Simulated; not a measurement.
# O5FYbSr2Re, PBE: a self-consistent calculation at fixed positions

Program: an electronic-structure code (development build), plane waves with its own PAW datasets. The cell is a crystal's, with a point defect. It was generated, and needn't be a real material.

## Input

Lengths are in Å, energies in eV and positions fractional. Keys for the starting density, mixing and convergence are left out.

```yaml
crystal:
  lattice:
    - [-0.011296, 4.177347, 4.106022]
    - [4.155946, 0.077326, 4.017401]
    - [4.150356, 4.083136, 0.082916]
  atoms:
    - { symbol: O, position: [0.746674, 0.241609, 0.252831] }
    - { symbol: F, position: [0.240245, 0.754629, 0.260541] }
    - { symbol: O, position: [0.247763, 0.75393, 0.747161] }
    - { symbol: O, position: [0.746838, 0.258614, 0.747473] }
    - { symbol: O, position: [0.256337, 0.242702, 0.757643] }
    - { symbol: O, position: [0.748187, 0.754698, 0.252415] }
    - { symbol: Yb, position: [0.503101, 0.498713, 0.496873] }
    - { symbol: Sr, position: [0.2513, 0.243657, 0.248442] }
    - { symbol: Sr, position: [0.749245, 0.744722, 0.754157] }
    - { symbol: Re, position: [0.999116, 0.989147, 0.994822] }
kpoints:
  mp_grid: { grid: [4, 4, 4], shift: [0.5, 0.5, 0.0] }
magnetization:
  spin_polarized: false
scf:
  occupations: { method: fermi_dirac }
  lower_state_search: "off"
hamiltonian:
  pseudopotentials: { kind: paw }
  xc: pbe
basis:
  ecutwfc: 420
```

## Result

- Free energy: -35405.3498 eV per cell, -3540.5350 eV per atom (its zero depends on the PAW datasets)
- Energy extrapolated to zero smearing: -35405.2184 eV per cell
- Valence electrons: 96
- k-points at the start of the run: 32
- Spin: not polarised

Electrons near each atom are the smooth valence density's integral over a sphere (radii in Å: O 0.95, F 0.96, Yb 1.40, Sr 1.40, Re 1.40). The spheres may overlap, only waves up to 11 Å⁻¹ are summed, and the values aren't ionic charges.

| Atom | Electrons |
|---|---|
| O 1 | 5.68 |
| F 2 | 6.80 |
| O 3 | 5.71 |
| O 4 | 5.71 |
| O 5 | 5.72 |
| O 6 | 5.76 |
| Yb 7 | 23.06 |
| Sr 8 | 7.98 |
| Sr 9 | 7.98 |
| Re 10 | 13.98 |

Long-wave Fourier components of the smooth valence density, as its integral over the cell times exp(-iG·r), in electrons:

| h k l | d, Å | Re | Im |
|---|---|---|---|
| 1 0 0 | 4.797 | -8.90 | -0.35 |
| 1 1 1 | 4.780 | -8.94 | 0.18 |
| 0 1 0 | 4.657 | -8.02 | 1.38 |
| 0 0 1 | 4.649 | -9.04 | -0.84 |
| 0 1 1 | 4.159 | 28.5 | 0.04 |
| 1 0 1 | 4.089 | 26.8 | 0.07 |
| 1 1 0 | 4.018 | 28.3 | 0.52 |
| 2 1 1 | 2.928 | 23.2 | 1.70 |
| 1 -1 0 | 2.922 | 23.2 | -2.32 |
| 1 1 2 | 2.910 | 23.0 | 1.39 |
| 1 0 -1 | 2.891 | 24.8 | -0.40 |
| 1 2 1 | 2.888 | 24.6 | 1.37 |
| 0 1 -1 | 2.807 | 22.2 | 0.32 |
| 1 -1 -1 | 2.510 | -7.77 | -0.92 |

This state isn't known to be the ground state.
